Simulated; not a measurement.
# ScBi, PBE0: a self-consistent calculation at fixed positions

Program: an electronic-structure code (development build), plane waves with its own PAW datasets. The cell is a known structure type with other elements put in, at an estimated volume. It was generated, and needn't be a real material.

## Input

Lengths are in Å, energies in eV and positions fractional. Keys for the starting density, mixing and convergence are left out.

```yaml
crystal:
  lattice:
    - [0.0, 3.051562, 3.051562]
    - [3.051562, 0.0, 3.051562]
    - [3.051562, 3.051562, 0.0]
  atoms:
    - { symbol: Sc, position: [0.0, 0.0, 0.0] }
    - { symbol: Bi, position: [0.5, 0.5, 0.5] }
kpoints:
  mp_grid: { grid: [3, 3, 3], shift: [0, 0, 0] }
magnetization:
  spin_polarized: false
scf:
  occupations: { method: fermi_dirac }
hamiltonian:
  pseudopotentials: { kind: paw }
  xc: pbe0
basis:
  ecutwfc: 420
```

## Result

The hybrid ran on the mesh above. Its free energy and density were then corrected to a 5×5×5 mesh, by adding the change that a PBE run showed between the two meshes.

- Free energy: -14534.9316 eV per cell, -7267.4658 eV per atom (its zero depends on the PAW datasets)
- Valence electrons: 26
- k-points at the start of the run: 4
- Spin: not polarised

Electrons near each atom are the smooth valence density's integral over a sphere (radii in Å: Sc 1.40, Bi 1.40). The spheres may overlap, only waves up to 11 Å⁻¹ are summed, and the values aren't ionic charges.

| Atom | Electrons |
|---|---|
| Sc 1 | 9.30 |
| Bi 2 | 13.06 |

Long-wave Fourier components of the smooth valence density, as its integral over the cell times exp(-iG·r), in electrons:

| h k l | d, Å | Re | Im |
|---|---|---|---|
| 0 0 1 | 3.524 | -2.29 | 0.00 |
| 0 1 0 | 3.524 | -2.29 | 0.00 |
| 1 0 0 | 3.524 | -2.29 | 0.00 |
| 1 1 1 | 3.524 | -2.29 | 0.00 |
| 0 1 1 | 3.052 | 14.3 | 0.00 |
| 1 0 1 | 3.052 | 14.3 | 0.00 |
| 1 1 0 | 3.052 | 14.3 | 0.00 |
| 0 1 -1 | 2.158 | 9.44 | 0.00 |
| 1 0 -1 | 2.158 | 9.44 | 0.00 |
| 1 1 2 | 2.158 | 9.44 | 0.00 |
| 1 2 1 | 2.158 | 9.44 | 0.00 |
| 1 -1 0 | 2.158 | 9.44 | 0.00 |
| 2 1 1 | 2.158 | 9.44 | 0.00 |
| 0 0 2 | 1.762 | 6.59 | 0.00 |

This state isn't known to be the ground state.
